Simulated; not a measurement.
# LiRuF6, a composed functional: a self-consistent calculation at fixed positions

Program: an electronic-structure code (development build), plane waves with its own PAW datasets. The cell is a known structure type with other elements put in, then strained and with its atoms displaced. It was generated, and needn't be a real material.

## Input

Lengths are in Å, energies in eV and positions fractional. Keys for the starting density, mixing and convergence are left out.

```yaml
crystal:
  lattice:
    - [2.40562, 4.356513, 0.043895]
    - [-2.591602, 4.46389, -0.0416]
    - [-2.452888, 1.524942, 4.49198]
  atoms:
    - { symbol: Li, position: [0.511514, 0.973959, 0.525951] }
    - { symbol: Ru, position: [0.979806, 0.019663, 0.9649] }
    - { symbol: F, position: [0.268412, 0.112049, 0.80193] }
    - { symbol: F, position: [0.62363, 0.464618, 0.777977] }
    - { symbol: F, position: [0.914546, 0.853224, 0.754966] }
    - { symbol: F, position: [0.749542, 0.874236, 0.224542] }
    - { symbol: F, position: [0.380311, 0.514215, 0.243107] }
    - { symbol: F, position: [0.115482, 0.140113, 0.228694] }
kpoints:
  mp_grid: { grid: [5, 5, 4], shift: [0.5, 0.0, 0.5] }
magnetization:
  spin_polarized: false
scf:
  occupations: { method: fermi_dirac, width: 0.0409 }
  lower_state_search: "off"
hamiltonian:
  pseudopotentials: { kind: paw }
  xc: { exchange: b88, correlation: lda }
basis:
  ecutwfc: 420
```

## Result

- Free energy: -11065.4547 eV per cell, -1383.1818 eV per atom (its zero depends on the PAW datasets)
- Energy extrapolated to zero smearing: -11065.4024 eV per cell
- Valence electrons: 61
- k-points at the start of the run: 50
- Spin: not polarised

Electrons near each atom are the smooth valence density's integral over a sphere (radii in Å: Li 1.40, Ru 1.40, F 0.96). The spheres may overlap, only waves up to 11 Å⁻¹ are summed, and the values aren't ionic charges.

| Atom | Electrons |
|---|---|
| Li 1 | 3.10 |
| Ru 2 | 16.13 |
| F 3 | 6.75 |
| F 4 | 6.76 |
| F 5 | 6.74 |
| F 6 | 6.70 |
| F 7 | 6.65 |
| F 8 | 6.66 |

Long-wave Fourier components of the smooth valence density, as the integral over the cell of the density times exp(-iG·r), in electrons:

| h k l | d, Å | Re | Im |
|---|---|---|---|
| 0 0 1 | 4.532 | 15.1 | 2.49 |
| 1 1 0 | 4.191 | 11.2 | 0.48 |
| 0 1 1 | 4.172 | 11.3 | 0.07 |
| 1 0 0 | 4.106 | 9.63 | 0.74 |
| 0 1 0 | 3.760 | 17.2 | -1.30 |
| 1 1 1 | 3.701 | 14.4 | 1.82 |
| 1 0 -1 | 3.566 | 15.7 | -1.86 |
| 1 0 1 | 2.698 | 6.14 | 2.00 |
| 1 1 -1 | 2.689 | 6.55 | -3.84 |
| 0 1 2 | 2.658 | 8.87 | 1.17 |
| 1 2 1 | 2.580 | -4.82 | 0.82 |
| 1 -1 -1 | 2.496 | -5.11 | 0.60 |
| 2 1 0 | 2.486 | -4.08 | 2.31 |
| 0 1 -1 | 2.348 | 6.12 | -4.14 |

This state isn't known to be the ground state.
